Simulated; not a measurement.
# Co2RbO6Na7, PBE: a self-consistent calculation at fixed positions

Program: an electronic-structure code (development build), plane waves with its own PAW datasets. The cell is strained, with displaced atoms. It was generated, and needn't be a real material.

## Input

Lengths are in Å, energies in eV and positions fractional. Keys for the starting density, mixing and convergence are left out.

```yaml
crystal:
  lattice:
    - [-0.091919, 4.241093, -0.069305]
    - [5.854815, -2.234468, 0.088706]
    - [0.101572, 0.165662, -10.696063]
  atoms:
    - { symbol: Co, position: [0.589672, 0.16365, 0.747505] }
    - { symbol: Co, position: [0.417648, 0.801932, 0.247845] }
    - { symbol: Rb, position: [0.003827, 0.001296, 0.994581] }
    - { symbol: O, position: [0.654991, 0.366234, 0.601572] }
    - { symbol: O, position: [0.3208, 0.639787, 0.382107] }
    - { symbol: O, position: [0.303537, 0.633523, 0.101642] }
    - { symbol: O, position: [0.680722, 0.362097, 0.893878] }
    - { symbol: Na, position: [0.282032, 0.542558, 0.89789] }
    - { symbol: Na, position: [0.718631, 0.442446, 0.105041] }
    - { symbol: Na, position: [0.482077, 0.011542, 0.503378] }
    - { symbol: Na, position: [0.851341, 0.717863, 0.717293] }
    - { symbol: Na, position: [0.166787, 0.309849, 0.276826] }
    - { symbol: O, position: [0.400607, 0.857256, 0.744562] }
    - { symbol: O, position: [0.605273, 0.16952, 0.271147] }
    - { symbol: Na, position: [0.208419, 0.448477, 0.60249] }
    - { symbol: Na, position: [0.753933, 0.519476, 0.409369] }
kpoints:
  mp_grid: { grid: [5, 3, 2], shift: [0.0, 0.0, 0.0] }
magnetization:
  spin_polarized: false
scf:
  occupations: { method: fermi_dirac }
  lower_state_search: "off"
hamiltonian:
  pseudopotentials: { kind: paw }
  xc: pbe
basis:
  ecutwfc: 420
```

## Result

- Free energy: -27330.1927 eV per cell, -1708.1370 eV per atom (its zero depends on the PAW datasets)
- Energy extrapolated to zero smearing: -27329.8709 eV per cell
- Valence electrons: 142
- k-points at the start of the run: 16
- Spin: not polarised

Electrons near each atom are the smooth valence density's integral over a sphere (radii in Å: Co 1.39, Rb 1.40, O 0.95, Na 1.40). The spheres may overlap, only waves up to 11 Å⁻¹ are summed, and the values aren't ionic charges.

| Atom | Electrons |
|---|---|
| Co 1 | 17.09 |
| Co 2 | 17.23 |
| Rb 3 | 7.46 |
| O 4 | 5.62 |
| O 5 | 5.69 |
| O 6 | 5.58 |
| O 7 | 5.55 |
| Na 8 | 8.42 |
| Na 9 | 8.43 |
| Na 10 | 8.31 |
| Na 11 | 8.44 |
| Na 12 | 8.53 |
| O 13 | 5.62 |
| O 14 | 5.54 |
| Na 15 | 8.52 |
| Na 16 | 8.53 |

Long-wave Fourier components of the smooth valence density, as its integral over the cell times exp(-iG·r), in electrons:

| h k l | d, Å | Re | Im |
|---|---|---|---|
| 0 0 1 | 10.693 | -4.74 | 0.50 |
| 0 1 0 | 5.805 | -16.3 | -1.79 |
| 0 0 2 | 5.346 | -27.0 | -0.37 |
| 0 1 1 | 5.104 | 12.4 | 7.23 |
| 0 1 -1 | 5.099 | -13.5 | -3.35 |
| 1 -1 0 | 4.034 | -33.9 | 0.70 |
| 0 1 2 | 3.935 | -13.8 | -2.71 |
| 0 1 -2 | 3.930 | -11.8 | -2.46 |
| 1 0 0 | 3.928 | -36.0 | -0.89 |
| 1 -1 1 | 3.812 | 25.9 | 2.07 |
| 1 -1 -1 | 3.738 | -9.25 | 3.56 |
| 1 0 1 | 3.723 | -5.77 | 0.51 |
| 1 0 -1 | 3.652 | 22.9 | -2.12 |
| 0 0 3 | 3.564 | 7.36 | 1.47 |

This state isn't known to be the ground state.
